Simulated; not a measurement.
# Cr2S4Li2, r2SCAN: a self-consistent calculation at fixed positions

Program: an electronic-structure code (development build), plane waves with its own PAW datasets. The cell is a known structure type with other elements put in, at an estimated volume. It was generated, and needn't be a real material.

## Input

Lengths are in Å, energies in eV and positions fractional. Keys for the starting density, mixing and convergence are left out.

```yaml
crystal:
  lattice:
    - [3.4319032, 5.94422822, 0.0]
    - [-1.7159516, 2.97211411, 0.0]
    - [0.0, 0.0, 6.13942652]
  atoms:
    - { symbol: Cr, position: [0.0, 0.0, 0.0] }
    - { symbol: Cr, position: [0.5, 0.0, 0.0] }
    - { symbol: S, position: [0.166665, 0.33334, 0.238] }
    - { symbol: S, position: [0.666665, 0.33334, 0.238] }
    - { symbol: S, position: [0.333335, 0.66666, 0.762] }
    - { symbol: S, position: [0.833335, 0.66666, 0.762] }
    - { symbol: Li, position: [0.0, 0.0, 0.5] }
    - { symbol: Li, position: [0.5, 0.0, 0.5] }
kpoints:
  mp_grid: { grid: [3, 6, 3], shift: [0.5, 0.0, 0.0] }
magnetization:
  spin_polarized: true
scf:
  occupations: { method: fermi_dirac }
hamiltonian:
  pseudopotentials: { kind: paw }
  xc: r2scan
basis:
  ecutwfc: 500
```

## Result

- Free energy: -10809.1099 eV per cell, -1351.1387 eV per atom (its zero depends on the PAW datasets)
- Energy extrapolated to zero smearing: -10809.1097 eV per cell
- Valence electrons: 58
- k-points at the start of the run: 28 (the crystal's symmetry wasn't imposed)
- Spin: collinear
- Total spin moment of the cell: about 0.0 μB

Electrons near each atom are the smooth valence density's integral over a sphere (radii in Å: Cr 1.40, S 1.32, Li 1.40). The spheres may overlap, only waves up to 11 Å⁻¹ are summed, and the values aren't ionic charges. The spin moments are the program's own, from other spheres that don't overlap.

| Atom | Electrons | Spin moment, μB |
|---|---|---|
| Cr 1 | 13.23 | -2.76 |
| Cr 2 | 13.23 | 2.76 |
| S 3 | 5.45 | 0.01 |
| S 4 | 5.45 | -0.01 |
| S 5 | 5.45 | -0.01 |
| S 6 | 5.45 | 0.01 |
| Li 7 | 2.82 | 0.00 |
| Li 8 | 2.82 | 0.00 |

Long-wave Fourier components of the smooth valence density, as its integral over the cell times exp(-iG·r), in electrons:

| h k l | d, Å | Re | Im |
|---|---|---|---|
| 0 0 1 | 6.139 | 21.3 | 0.00 |
| 0 0 2 | 3.070 | 11.6 | 0.00 |
| 0 1 0 | 2.972 | 17.0 | 0.00 |
| 2 0 0 | 2.972 | 17.0 | 0.00 |
| 2 1 0 | 2.972 | 17.0 | 0.00 |
| 0 1 1 | 2.675 | 6.08 | 0.00 |
| 0 1 -1 | 2.675 | 20.7 | 0.00 |
| 2 0 1 | 2.675 | 6.10 | 0.00 |
| 2 0 -1 | 2.675 | 20.7 | 0.00 |
| 2 1 1 | 2.675 | 20.7 | 0.00 |
| 2 1 -1 | 2.675 | 6.08 | 0.00 |
| 0 1 2 | 2.135 | 18.7 | 0.00 |
| 0 1 -2 | 2.135 | 19.9 | 0.00 |
| 2 0 2 | 2.135 | 18.7 | 0.00 |

This state isn't known to be the ground state.
